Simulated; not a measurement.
# F8Ag2Na2, a composed functional: a self-consistent calculation at fixed positions

Program: an electronic-structure code (development build), plane waves with its own PAW datasets. The cell is disordered. It was generated, and needn't be a real material. It carries a charge of +1 e.

## Input

Lengths are in Å, energies in eV and positions fractional. Keys for the starting density, mixing and convergence are left out.

```yaml
crystal:
  lattice:
    - [6.592775, -0.407295, -0.436367]
    - [-0.060924, 5.930848, -0.59955]
    - [-0.005472, -0.591316, 4.583239]
  atoms:
    - { symbol: F, position: [0.589853, 0.331002, 0.14951] }
    - { symbol: F, position: [0.975615, 0.7379, 0.239271] }
    - { symbol: F, position: [0.397195, 0.262162, 0.681982] }
    - { symbol: F, position: [0.885136, 0.454918, 0.015504] }
    - { symbol: F, position: [0.816143, 0.843315, 0.540527] }
    - { symbol: F, position: [0.162985, 0.628068, 0.980092] }
    - { symbol: F, position: [0.642745, 0.110653, 0.579128] }
    - { symbol: F, position: [0.09807, 0.858725, 0.607676] }
    - { symbol: Ag, position: [0.894846, 0.439613, 0.512907] }
    - { symbol: Ag, position: [0.36976, 0.612858, 0.434632] }
    - { symbol: Na, position: [0.642508, 0.870701, 0.032566] }
    - { symbol: Na, position: [0.191137, 0.090233, 0.148977] }
kpoints:
  mp_grid: { grid: [3, 3, 4], shift: [0.0, 0.5, 0.0] }
magnetization:
  spin_polarized: false
scf:
  occupations: { method: cold, width: 0.0223 }
  lower_state_search: "off"
hamiltonian:
  pseudopotentials: { kind: paw }
  xc: { exchange: { slater: 0.58, rpbe: 0.42 }, correlation: pbe }
total_charge: 1
basis:
  ecutwfc: 420
```

## Result

- Free energy: -24261.1691 eV per cell, -2021.7641 eV per atom (its zero depends on the PAW datasets)
- Energy extrapolated to zero smearing: -24261.1685 eV per cell
- Valence electrons: 111
- k-points at the start of the run: 19
- Spin: not polarised

Electrons near each atom are the smooth valence density's integral over a sphere (radii in Å: F 0.96, Ag 1.40, Na 1.40). The spheres may overlap, only waves up to 11 Å⁻¹ are summed, and the values aren't ionic charges.

| Atom | Electrons |
|---|---|
| F 1 | 6.48 |
| F 2 | 6.48 |
| F 3 | 6.43 |
| F 4 | 6.50 |
| F 5 | 6.49 |
| F 6 | 6.49 |
| F 7 | 6.41 |
| F 8 | 6.52 |
| Ag 9 | 17.64 |
| Ag 10 | 17.61 |
| Na 11 | 8.11 |
| Na 12 | 8.10 |

Long-wave Fourier components of the smooth valence density, as the integral over the cell of the density times exp(-iG·r), in electrons:

| h k l | d, Å | Re | Im |
|---|---|---|---|
| 1 0 0 | 6.587 | 7.54 | 3.45 |
| 0 1 0 | 5.787 | -18.2 | 9.44 |
| 1 -1 0 | 4.532 | -14.2 | -8.28 |
| 0 0 1 | 4.488 | -20.2 | -9.31 |
| 1 1 0 | 4.184 | 0.39 | 9.84 |
| 0 1 -1 | 4.027 | 4.37 | -8.62 |
| 1 0 -1 | 3.846 | 1.67 | -1.57 |
| 1 0 1 | 3.585 | -3.74 | -2.32 |
| 1 1 -1 | 3.454 | -5.38 | 2.74 |
| 1 -1 1 | 3.418 | 3.48 | -9.04 |
| 2 0 0 | 3.293 | -0.14 | 10.7 |
| 0 1 1 | 3.205 | 14.8 | 1.88 |
| 1 -1 -1 | 3.000 | 3.42 | -0.88 |
| 2 -1 0 | 2.967 | -9.93 | -32.4 |

This state isn't known to be the ground state.
